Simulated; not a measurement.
# Ce2Na2N2, PBE: a self-consistent calculation at fixed positions

Program: an electronic-structure code (development build), plane waves with its own PAW datasets. The cell is a known structure type with other elements put in, then strained and with its atoms displaced. It was generated, and needn't be a real material.

## Input

Lengths are in Å, energies in eV and positions fractional. Keys for the starting density, mixing and convergence are left out.

```yaml
crystal:
  lattice:
    - [1.707113, 2.943158, 0.03027]
    - [-1.745579, 2.965367, 0.012276]
    - [0.058846, 0.08033, 11.262909]
  atoms:
    - { symbol: Ce, position: [0.958503, 0.994422, 0.992223] }
    - { symbol: Ce, position: [0.975329, 0.042925, 0.507662] }
    - { symbol: Na, position: [0.278098, 0.37115, 0.250524] }
    - { symbol: Na, position: [0.642767, 0.632917, 0.7448] }
    - { symbol: "N", position: [0.724716, 0.636062, 0.112624] }
    - { symbol: "N", position: [0.33094, 0.348196, 0.611577] }
kpoints:
  mp_grid: { grid: [6, 6, 2], shift: [0.5, 0.5, 0.5] }
magnetization:
  spin_polarized: false
scf:
  occupations: { method: fermi_dirac }
  lower_state_search: "off"
hamiltonian:
  pseudopotentials: { kind: paw }
  xc: pbe
basis:
  ecutwfc: 420
```

## Result

- Free energy: -16894.1495 eV per cell, -2815.6916 eV per atom (its zero depends on the PAW datasets)
- Energy extrapolated to zero smearing: -16893.9891 eV per cell
- Valence electrons: 52
- k-points at the start of the run: 36
- Spin: not polarised

Electrons near each atom are the smooth valence density's integral over a sphere (radii in Å: Ce 1.40, Na 1.40, N 1.02). The spheres may overlap, only waves up to 11 Å⁻¹ are summed, and the values aren't ionic charges.

| Atom | Electrons |
|---|---|
| Ce 1 | 9.58 |
| Ce 2 | 9.64 |
| Na 3 | 8.43 |
| Na 4 | 8.48 |
| N 5 | 4.75 |
| N 6 | 4.84 |

Long-wave Fourier components of the smooth valence density, as its integral over the cell times exp(-iG·r), in electrons:

| h k l | d, Å | Re | Im |
|---|---|---|---|
| 0 0 1 | 11.262 | -0.32 | 1.04 |
| 0 0 2 | 5.631 | 3.11 | -9.64 |
| 0 0 3 | 3.754 | 0.69 | 1.94 |
| 0 1 0 | 2.998 | -4.50 | -1.18 |
| 1 0 0 | 2.964 | 1.13 | 0.90 |
| 1 1 0 | 2.954 | -0.07 | 0.10 |
| 0 1 -1 | 2.898 | 6.26 | 4.56 |
| 0 1 1 | 2.896 | -6.02 | 5.99 |
| 1 0 1 | 2.878 | -6.69 | 1.87 |
| 1 1 1 | 2.867 | 7.44 | 1.27 |
| 1 0 -1 | 2.855 | 8.48 | 8.35 |
| 1 1 -1 | 2.847 | -8.75 | -6.07 |
| 0 0 4 | 2.815 | 14.7 | -1.30 |
| 0 1 -2 | 2.648 | 15.0 | -5.02 |

This state isn't known to be the ground state.
